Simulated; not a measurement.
# Hf2Si2O8Ca2Au2Bi2, PBE: a self-consistent calculation at fixed positions

Program: an electronic-structure code (development build), plane waves with its own PAW datasets. The cell is a stack of two films. It was generated, and needn't be a real material.

## Input

Lengths are in Å, energies in eV and positions fractional. Keys for the starting density, mixing and convergence are left out.

```yaml
crystal:
  lattice:
    - [5.164406, -0.02722, 0.000967]
    - [-0.828702, 5.042281, 0.037659]
    - [0.002124, 0.085015, 11.542403]
  atoms:
    - { symbol: Hf, position: [0.849128, 0.246213, 0.271264] }
    - { symbol: Hf, position: [0.460902, 0.635898, 0.161209] }
    - { symbol: Si, position: [0.077791, 0.022258, 0.054009] }
    - { symbol: Si, position: [0.2332, 0.861061, 0.375287] }
    - { symbol: O, position: [0.141449, 0.596715, 0.30029] }
    - { symbol: O, position: [0.258909, 0.843721, 0.056614] }
    - { symbol: O, position: [0.504179, 0.969582, 0.297837] }
    - { symbol: O, position: [0.605554, 0.490196, 0.328479] }
    - { symbol: O, position: [0.179516, 0.289121, 0.133146] }
    - { symbol: O, position: [0.709131, 0.392349, 0.105342] }
    - { symbol: O, position: [0.807923, 0.918088, 0.129501] }
    - { symbol: O, position: [0.056208, 0.042035, 0.373271] }
    - { symbol: Ca, position: [0.069833, 0.487234, 0.637748] }
    - { symbol: Ca, position: [0.573156, 0.992692, 0.904941] }
    - { symbol: Au, position: [0.573843, 0.487437, 0.500947] }
    - { symbol: Au, position: [0.074731, 0.989907, 0.771475] }
    - { symbol: Bi, position: [0.56841, 0.985856, 0.637682] }
    - { symbol: Bi, position: [0.07939, 0.488316, 0.904092] }
kpoints:
  mp_grid: { grid: [4, 4, 2], shift: [0.5, 0.0, 0.0] }
magnetization:
  spin_polarized: false
scf:
  occupations: { method: fermi_dirac }
  lower_state_search: "off"
hamiltonian:
  pseudopotentials: { kind: paw }
  xc: pbe
basis:
  ecutwfc: 420
```

## Result

- Free energy: -91989.9329 eV per cell, -5110.5518 eV per atom (its zero depends on the PAW datasets)
- Energy extrapolated to zero smearing: -91989.8725 eV per cell
- Valence electrons: 196
- k-points at the start of the run: 16
- Spin: not polarised

Electrons near each atom are the smooth valence density's integral over a sphere (radii in Å: Hf 1.40, Si 1.40, O 0.95, Ca 1.40, Au 1.40, Bi 1.40). The spheres may overlap, only waves up to 11 Å⁻¹ are summed, and the values aren't ionic charges.

| Atom | Electrons |
|---|---|
| Hf 1 | 24.29 |
| Hf 2 | 24.30 |
| Si 3 | 7.18 |
| Si 4 | 7.20 |
| O 5 | 5.87 |
| O 6 | 6.10 |
| O 7 | 5.85 |
| O 8 | 5.76 |
| O 9 | 5.86 |
| O 10 | 5.67 |
| O 11 | 5.85 |
| O 12 | 6.06 |
| Ca 13 | 8.48 |
| Ca 14 | 8.48 |
| Au 15 | 17.91 |
| Au 16 | 17.90 |
| Bi 17 | 12.83 |
| Bi 18 | 12.88 |

Long-wave Fourier components of the smooth valence density, as its integral over the cell times exp(-iG·r), in electrons:

| h k l | d, Å | Re | Im |
|---|---|---|---|
| 0 0 1 | 11.541 | 6.81 | -35.3 |
| 0 0 2 | 5.771 | -32.9 | -13.9 |
| 1 0 0 | 5.092 | -5.08 | 5.79 |
| 0 1 0 | 5.037 | -7.13 | -3.47 |
| 1 0 1 | 4.663 | 27.0 | 2.48 |
| 1 0 -1 | 4.654 | -6.96 | -31.6 |
| 0 1 1 | 4.642 | -1.39 | 34.8 |
| 0 1 -1 | 4.592 | 13.1 | -14.6 |
| 1 -1 0 | 3.925 | -10.5 | 28.3 |
| 0 0 3 | 3.847 | -9.79 | 13.5 |
| 1 0 2 | 3.823 | -21.3 | 23.0 |
| 0 1 2 | 3.823 | -5.14 | 19.6 |
| 1 0 -2 | 3.813 | -22.2 | -29.8 |
| 0 1 -2 | 3.767 | -33.2 | 0.27 |

This state isn't known to be the ground state.
